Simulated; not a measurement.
# O4H4Na4, PBE: a self-consistent calculation at fixed positions

Program: an electronic-structure code (development build), plane waves with its own PAW datasets. The cell is strained, with displaced atoms. It was generated, and needn't be a real material.

## Input

Lengths are in Å, energies in eV and positions fractional. Keys for the starting density, mixing and convergence are left out.

```yaml
crystal:
  lattice:
    - [6.766051, 0.020737, 0.016693]
    - [0.010678, 3.538767, 0.018233]
    - [1.304255, 0.034211, 5.962955]
  atoms:
    - { symbol: O, position: [0.089228, 0.235425, 0.233329] }
    - { symbol: O, position: [0.566233, 0.228544, 0.241931] }
    - { symbol: O, position: [0.419791, 0.760898, 0.76381] }
    - { symbol: O, position: [0.931251, 0.750356, 0.755074] }
    - { symbol: H, position: [0.035806, 0.232707, 0.387676] }
    - { symbol: H, position: [0.535945, 0.228046, 0.393633] }
    - { symbol: H, position: [0.467336, 0.746151, 0.618267] }
    - { symbol: H, position: [0.968876, 0.75547, 0.613156] }
    - { symbol: Na, position: [0.157713, 0.251097, 0.830734] }
    - { symbol: Na, position: [0.66749, 0.264324, 0.811146] }
    - { symbol: Na, position: [0.338767, 0.748239, 0.175248] }
    - { symbol: Na, position: [0.836878, 0.751554, 0.172177] }
kpoints:
  mp_grid: { grid: [3, 5, 3], shift: [0.0, 0.5, 0.0] }
magnetization:
  spin_polarized: false
scf:
  occupations: { method: fermi_dirac }
  lower_state_search: "off"
hamiltonian:
  pseudopotentials: { kind: paw }
  xc: pbe
basis:
  ecutwfc: 420
```

## Result

- Free energy: -8283.7753 eV per cell, -690.3146 eV per atom (its zero depends on the PAW datasets)
- Energy extrapolated to zero smearing: -8283.7753 eV per cell
- Valence electrons: 64
- k-points at the start of the run: 23
- Spin: not polarised

Electrons near each atom are the smooth valence density's integral over a sphere (radii in Å: O 0.95, H 0.66, Na 1.40). The spheres may overlap, only waves up to 11 Å⁻¹ are summed, and the values aren't ionic charges.

| Atom | Electrons |
|---|---|
| O 1 | 5.84 |
| O 2 | 5.86 |
| O 3 | 5.89 |
| O 4 | 5.93 |
| H 5 | 1.16 |
| H 6 | 1.25 |
| H 7 | 1.33 |
| H 8 | 1.44 |
| Na 9 | 8.33 |
| Na 10 | 8.29 |
| Na 11 | 8.35 |
| Na 12 | 8.28 |

Long-wave Fourier components of the smooth valence density, as its integral over the cell times exp(-iG·r), in electrons:

| h k l | d, Å | Re | Im |
|---|---|---|---|
| 1 0 0 | 6.606 | 0.12 | -0.86 |
| 0 0 1 | 5.960 | 13.7 | 0.28 |
| 1 0 1 | 4.994 | -0.31 | 0.00 |
| 1 0 -1 | 4.015 | 1.50 | -1.59 |
| 0 1 0 | 3.539 | 0.97 | 0.12 |
| 2 0 0 | 3.303 | 0.73 | -0.13 |
| 2 0 1 | 3.197 | -0.60 | 0.54 |
| 1 1 0 | 3.124 | -0.28 | -0.46 |
| 1 -1 0 | 3.114 | 0.03 | -0.49 |
| 0 1 1 | 3.056 | 3.77 | -1.11 |
| 0 1 -1 | 3.029 | -4.33 | 1.67 |
| 0 0 2 | 2.980 | -34.4 | -0.96 |
| 1 0 2 | 2.967 | 1.57 | -0.30 |
| 1 1 1 | 2.903 | 0.32 | 0.35 |

This state isn't known to be the ground state.
